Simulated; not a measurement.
# PtTb2Si4Sn6, PBE: a self-consistent calculation at fixed positions

Program: an electronic-structure code (development build), plane waves with its own PAW datasets. The cell is a known structure type with other elements put in, then strained and with its atoms displaced. It was generated, and needn't be a real material.

## Input

Lengths are in Å, energies in eV and positions fractional. Keys for the starting density, mixing and convergence are left out.

```yaml
crystal:
  lattice:
    - [4.617007, -0.046411, -0.020075]
    - [-2.348696, 4.10324, 0.039789]
    - [-2.404032, 1.523763, 19.278612]
  atoms:
    - { symbol: Pt, position: [0.972667, 0.020987, 0.997921] }
    - { symbol: Tb, position: [0.480474, 0.544643, 0.303052] }
    - { symbol: Tb, position: [0.531583, 0.391286, 0.683531] }
    - { symbol: Si, position: [0.133635, 0.899054, 0.400668] }
    - { symbol: Si, position: [0.840619, 0.072504, 0.590841] }
    - { symbol: Sn, position: [0.655934, 0.277063, 0.03679] }
    - { symbol: Sn, position: [0.313958, 0.706617, 0.947209] }
    - { symbol: Sn, position: [0.960289, 0.297649, 0.443002] }
    - { symbol: Sn, position: [0.230316, 0.832507, 0.552792] }
    - { symbol: Si, position: [0.726547, 0.253986, 0.192145] }
    - { symbol: Si, position: [0.3032, 0.729856, 0.810001] }
    - { symbol: Sn, position: [0.026395, 0.964356, 0.158807] }
    - { symbol: Sn, position: [0.98781, 0.072311, 0.851962] }
kpoints:
  mp_grid: { grid: [5, 5, 1], shift: [0.0, 0.0, 0.5] }
magnetization:
  spin_polarized: false
scf:
  occupations: { method: fermi_dirac }
  lower_state_search: "off"
hamiltonian:
  pseudopotentials: { kind: paw }
  xc: pbe
basis:
  ecutwfc: 420
```

## Result

- Free energy: -71088.9507 eV per cell, -5468.3808 eV per atom (its zero depends on the PAW datasets)
- Energy extrapolated to zero smearing: -71088.0041 eV per cell
- Valence electrons: 156
- k-points at the start of the run: 13
- Spin: not polarised

Electrons near each atom are the smooth valence density's integral over a sphere (radii in Å: Pt 1.40, Tb 1.40, Si 1.40, Sn 1.40). The spheres may overlap, only waves up to 11 Å⁻¹ are summed, and the values aren't ionic charges.

| Atom | Electrons |
|---|---|
| Pt 1 | 17.05 |
| Tb 2 | 16.75 |
| Tb 3 | 16.74 |
| Si 4 | 3.18 |
| Si 5 | 3.20 |
| Sn 6 | 12.27 |
| Sn 7 | 12.29 |
| Sn 8 | 12.24 |
| Sn 9 | 12.27 |
| Si 10 | 3.12 |
| Si 11 | 3.12 |
| Sn 12 | 12.19 |
| Sn 13 | 12.21 |

Long-wave Fourier components of the smooth valence density, as its integral over the cell times exp(-iG·r), in electrons:

| h k l | d, Å | Re | Im |
|---|---|---|---|
| 0 0 1 | 19.257 | 16.7 | -0.09 |
| 0 0 2 | 9.628 | 21.6 | 1.84 |
| 0 0 3 | 6.419 | 21.7 | 8.93 |
| 0 0 4 | 4.814 | 10.5 | 5.00 |
| 0 1 0 | 4.065 | 8.76 | -9.73 |
| 0 1 1 | 4.047 | 26.8 | 3.16 |
| 1 -1 -1 | 4.046 | 6.03 | 10.9 |
| 1 -1 0 | 4.005 | 20.8 | 2.43 |
| 1 0 0 | 3.974 | 8.45 | -5.53 |
| 1 0 -1 | 3.947 | 8.28 | 10.4 |
| 1 -1 -2 | 3.916 | 3.69 | 5.76 |
| 0 1 -1 | 3.911 | 20.5 | -4.74 |
| 0 1 2 | 3.864 | 17.8 | -6.21 |
| 0 0 5 | 3.851 | 3.09 | -3.63 |

This state isn't known to be the ground state.
